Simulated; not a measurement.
# Au2BaCl2, r2SCAN: a self-consistent calculation at fixed positions

Program: an electronic-structure code (development build), plane waves with its own PAW datasets. The cell is disordered. It was generated, and needn't be a real material.

## Input

Lengths are in Å, energies in eV and positions fractional. Keys for the starting density, mixing and convergence are left out.

```yaml
crystal:
  lattice:
    - [5.019298, 0.406895, -0.38948]
    - [0.190617, 6.251964, -0.34189]
    - [0.220209, -0.332201, 5.233376]
  atoms:
    - { symbol: Au, position: [0.882591, 0.077653, 0.655334] }
    - { symbol: Au, position: [0.04979, 0.518562, 0.314715] }
    - { symbol: Ba, position: [0.379681, 0.972919, 0.156978] }
    - { symbol: Cl, position: [0.375791, 0.337606, 0.717443] }
    - { symbol: Cl, position: [0.870926, 0.652161, 0.825764] }
kpoints:
  mp_grid: { grid: [4, 3, 4], shift: [0.0, 0.0, 0.0] }
magnetization:
  spin_polarized: false
scf:
  occupations: { method: tetrahedron }
  lower_state_search: "off"
hamiltonian:
  pseudopotentials: { kind: paw }
  xc: r2scan
basis:
  ecutwfc: 500
```

## Result

- Free energy: -34461.2432 eV per cell, -6892.2486 eV per atom (its zero depends on the PAW datasets)
- Valence electrons: 62
- k-points at the start of the run: 26
- Spin: not polarised

Electrons near each atom are the smooth valence density's integral over a sphere (radii in Å: Au 1.40, Ba 1.40, Cl 1.28). The spheres may overlap, only waves up to 11 Å⁻¹ are summed, and the values aren't ionic charges.

| Atom | Electrons |
|---|---|
| Au 1 | 17.68 |
| Au 2 | 17.59 |
| Ba 3 | 7.25 |
| Cl 4 | 6.13 |
| Cl 5 | 6.11 |

Long-wave Fourier components of the smooth valence density, as its integral over the cell times exp(-iG·r), in electrons:

| h k l | d, Å | Re | Im |
|---|---|---|---|
| 0 1 0 | 6.183 | -1.31 | -4.95 |
| 0 0 1 | 5.211 | -10.4 | 3.77 |
| 1 0 0 | 5.016 | 22.1 | 1.62 |
| 0 1 -1 | 4.226 | -8.13 | -8.27 |
| 1 1 0 | 4.126 | -8.17 | 11.0 |
| 0 1 1 | 3.780 | 8.36 | 20.3 |
| 1 -1 0 | 3.699 | -7.27 | 7.53 |
| 1 0 -1 | 3.664 | 3.25 | -1.92 |
| 1 0 1 | 3.565 | -24.0 | -4.33 |
| 1 1 -1 | 3.400 | -0.66 | -25.2 |
| 0 2 0 | 3.092 | 19.0 | -11.7 |
| 1 1 1 | 3.091 | -9.17 | 11.8 |
| 1 -1 1 | 3.086 | -4.51 | 11.1 |
| 1 -1 -1 | 2.951 | 5.07 | -29.3 |

This state isn't known to be the ground state.
